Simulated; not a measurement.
# Sb2YbMg2, r2SCAN: a self-consistent calculation at fixed positions

Program: an electronic-structure code (development build), plane waves with its own PAW datasets. The cell is strained, with displaced atoms. It was generated, and needn't be a real material.

## Input

Lengths are in Å, energies in eV and positions fractional. Keys for the starting density, mixing and convergence are left out.

```yaml
crystal:
  lattice:
    - [4.804685, -0.021432, 0.02056]
    - [-2.420903, 4.155913, -0.006779]
    - [0.033338, 0.006555, 7.829205]
  atoms:
    - { symbol: Sb, position: [0.693676, 0.35189, 0.274999] }
    - { symbol: Sb, position: [0.2773, 0.623186, 0.748701] }
    - { symbol: Yb, position: [0.055104, 0.021149, 0.040595] }
    - { symbol: Mg, position: [0.742947, 0.282957, 0.59812] }
    - { symbol: Mg, position: [0.331142, 0.626877, 0.327605] }
kpoints:
  mp_grid: { grid: [4, 4, 3], shift: [0.0, 0.0, 0.0] }
magnetization:
  spin_polarized: false
scf:
  occupations: { method: fermi_dirac }
  lower_state_search: standard
hamiltonian:
  pseudopotentials: { kind: paw }
  xc: r2scan
basis:
  ecutwfc: 500
```

## Result

- Free energy: -30659.4800 eV per cell, -6131.8960 eV per atom (its zero depends on the PAW datasets)
- Energy extrapolated to zero smearing: -30659.4411 eV per cell
- Valence electrons: 74
- k-points at the start of the run: 26
- Spin: not polarised

Electrons near each atom are the smooth valence density's integral over a sphere (radii in Å: Sb 1.40, Yb 1.40, Mg 1.40). The spheres may overlap, only waves up to 11 Å⁻¹ are summed, and the values aren't ionic charges.

| Atom | Electrons |
|---|---|
| Sb 1 | 13.38 |
| Sb 2 | 13.20 |
| Yb 3 | 21.92 |
| Mg 4 | 8.98 |
| Mg 5 | 8.90 |

Long-wave Fourier components of the smooth valence density, as its integral over the cell times exp(-iG·r), in electrons:

| h k l | d, Å | Re | Im |
|---|---|---|---|
| 0 0 1 | 7.829 | 7.40 | -8.14 |
| 1 -1 0 | 4.173 | -3.80 | 1.41 |
| 0 1 0 | 4.145 | -3.03 | -5.80 |
| 1 0 0 | 4.141 | 8.00 | -6.06 |
| 0 0 2 | 3.914 | -6.68 | -6.91 |
| 1 -1 1 | 3.693 | 14.6 | -11.5 |
| 1 0 1 | 3.673 | 27.2 | -9.96 |
| 1 -1 -1 | 3.673 | 35.8 | 2.84 |
| 0 1 1 | 3.666 | 15.3 | 0.39 |
| 0 1 -1 | 3.661 | 29.2 | 4.48 |
| 1 0 -1 | 3.648 | 11.1 | -11.1 |
| 1 -1 2 | 2.864 | 15.4 | -11.8 |
| 1 0 2 | 2.856 | 25.3 | -9.17 |
| 0 1 2 | 2.849 | 17.7 | -18.2 |

This state isn't known to be the ground state.
